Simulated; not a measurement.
# Cs2B2H8, a composed functional: a self-consistent calculation at fixed positions

Program: an electronic-structure code (development build), plane waves with its own PAW datasets. The cell is a known structure type with other elements put in, at an estimated volume, with no exact symmetry. It was generated, and needn't be a real material.

## Input

Lengths are in Å, energies in eV and positions fractional. Keys for the starting density, mixing and convergence are left out.

```yaml
crystal:
  lattice:
    - [5.89560184, -0.00369678, 0.01645146]
    - [-0.00369678, 5.84039724, 0.02565539]
    - [0.01198552, 0.01869093, 4.32810346]
  atoms:
    - { symbol: Cs, position: [0.244834, 0.260807, 0.320003] }
    - { symbol: Cs, position: [0.770409, 0.726128, 0.639428] }
    - { symbol: B, position: [0.264962, 0.733749, 0.971645] }
    - { symbol: B, position: [0.740062, 0.228302, 0.013755] }
    - { symbol: H, position: [0.416815, 0.749459, 0.183574] }
    - { symbol: H, position: [0.756719, 0.407135, 0.152806] }
    - { symbol: H, position: [0.065985, 0.768409, 0.153448] }
    - { symbol: H, position: [0.747657, 0.12493, 0.149149] }
    - { symbol: H, position: [0.908874, 0.273336, 0.832399] }
    - { symbol: H, position: [0.260724, 0.58486, 0.794191] }
    - { symbol: H, position: [0.563946, 0.284362, 0.837887] }
    - { symbol: H, position: [0.254948, 0.932234, 0.860609] }
kpoints:
  mp_grid: { grid: [3, 3, 4], shift: [0.5, 0.5, 0.0] }
magnetization:
  spin_polarized: false
scf:
  occupations: { method: fermi_dirac }
  lower_state_search: "off"
hamiltonian:
  pseudopotentials: { kind: paw }
  xc: { exchange: { rpw86: 0.85, slater: 0.15 }, correlation: lda }
basis:
  ecutwfc: 420
```

## Result

- Free energy: -11948.0864 eV per cell, -995.6739 eV per atom (its zero depends on the PAW datasets)
- Energy extrapolated to zero smearing: -11948.0864 eV per cell
- Valence electrons: 32
- k-points at the start of the run: 19
- Spin: not polarised

Electrons near each atom are the smooth valence density's integral over a sphere (radii in Å: Cs 1.40, B 1.15, H 0.66). The spheres may overlap, only waves up to 11 Å⁻¹ are summed, and the values aren't ionic charges.

| Atom | Electrons |
|---|---|
| Cs 1 | 6.71 |
| Cs 2 | 6.71 |
| B 3 | 3.36 |
| B 4 | 3.87 |
| H 5 | 0.76 |
| H 6 | 0.82 |
| H 7 | 0.71 |
| H 8 | 1.16 |
| H 9 | 0.77 |
| H 10 | 0.85 |
| H 11 | 0.74 |
| H 12 | 0.79 |

Long-wave Fourier components of the smooth valence density, as its integral over the cell times exp(-iG·r), in electrons:

| h k l | d, Å | Re | Im |
|---|---|---|---|
| 1 0 0 | 5.896 | 0.57 | 0.04 |
| 0 1 0 | 5.840 | -1.61 | -0.38 |
| 0 0 1 | 4.328 | 2.45 | -0.45 |
| 1 -1 0 | 4.152 | 2.08 | -0.73 |
| 1 1 0 | 4.146 | -2.00 | 0.18 |
| 1 0 1 | 3.498 | -5.23 | -0.34 |
| 0 1 1 | 3.492 | -4.97 | -1.69 |
| 1 0 -1 | 3.480 | 4.02 | -0.62 |
| 0 1 -1 | 3.463 | 6.28 | -0.64 |
| 1 1 1 | 3.009 | 7.69 | 0.47 |
| 1 -1 -1 | 2.999 | -8.23 | 0.66 |
| 1 -1 1 | 2.993 | -6.56 | -0.14 |
| 1 1 -1 | 2.979 | 7.45 | -0.31 |
| 2 0 0 | 2.948 | -9.73 | 1.04 |

This state isn't known to be the ground state.
